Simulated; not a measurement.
# H2HfCd3Zr3, r2SCAN: a self-consistent calculation at fixed positions

Program: an electronic-structure code (development build), plane waves with its own PAW datasets. The cell is a stack of two films. It was generated, and needn't be a real material.

## Input

Lengths are in Å, energies in eV and positions fractional. Keys for the starting density, mixing and convergence are left out.

```yaml
crystal:
  lattice:
    - [3.317262, 0.00652, 0.043848]
    - [-0.198926, -3.255112, 0.019731]
    - [0.187044, -0.095349, 14.00019]
  atoms:
    - { symbol: H, position: [0.702371, 0.231397, 0.118274] }
    - { symbol: H, position: [0.186185, 0.70226, 0.118003] }
    - { symbol: Hf, position: [0.702502, 0.7357, 0.037536] }
    - { symbol: Cd, position: [0.622421, 0.340904, 0.256492] }
    - { symbol: Cd, position: [0.620346, 0.345189, 0.509007] }
    - { symbol: Cd, position: [0.635258, 0.332116, 0.776523] }
    - { symbol: Zr, position: [0.118842, 0.831851, 0.392477] }
    - { symbol: Zr, position: [0.140012, 0.824149, 0.644036] }
    - { symbol: Zr, position: [0.123107, 0.825331, 0.899671] }
kpoints:
  mp_grid: { grid: [5, 6, 2], shift: [0.5, 0.5, 0.5] }
magnetization:
  spin_polarized: false
scf:
  occupations: { method: fermi_dirac }
  lower_state_search: "off"
hamiltonian:
  pseudopotentials: { kind: paw }
  xc: r2scan
basis:
  ecutwfc: 500
```

## Result

- Free energy: -53152.4541 eV per cell, -5905.8282 eV per atom (its zero depends on the PAW datasets)
- Energy extrapolated to zero smearing: -53152.3620 eV per cell
- Valence electrons: 124
- k-points at the start of the run: 30
- Spin: not polarised

Electrons near each atom are the smooth valence density's integral over a sphere (radii in Å: H 0.66, Hf 1.40, Cd 1.40, Zr 1.40). The spheres may overlap, only waves up to 11 Å⁻¹ are summed, and the values aren't ionic charges.

| Atom | Electrons |
|---|---|
| H 1 | 0.72 |
| H 2 | 0.67 |
| Hf 3 | 24.33 |
| Cd 4 | 18.84 |
| Cd 5 | 19.15 |
| Cd 6 | 19.10 |
| Zr 7 | 10.10 |
| Zr 8 | 10.02 |
| Zr 9 | 10.44 |

Long-wave Fourier components of the smooth valence density, as its integral over the cell times exp(-iG·r), in electrons:

| h k l | d, Å | Re | Im |
|---|---|---|---|
| 0 0 1 | 13.995 | 2.26 | 2.26 |
| 0 0 2 | 6.998 | 6.95 | 2.68 |
| 0 0 3 | 4.665 | 1.92 | -6.59 |
| 0 0 4 | 3.499 | 32.1 | -20.3 |
| 1 0 0 | 3.310 | -21.8 | 34.1 |
| 0 1 0 | 3.255 | -15.4 | -0.66 |
| 1 0 1 | 3.241 | 8.22 | 16.0 |
| 1 0 -1 | 3.201 | -5.04 | 6.84 |
| 0 1 1 | 3.180 | 4.33 | 27.1 |
| 0 1 -1 | 3.160 | 2.80 | 21.5 |
| 1 0 2 | 3.024 | 13.1 | 8.29 |
| 0 1 2 | 2.967 | 11.8 | 29.8 |
| 1 0 -2 | 2.961 | -2.71 | -0.13 |
| 0 1 -2 | 2.936 | -1.02 | 26.1 |

This state isn't known to be the ground state.
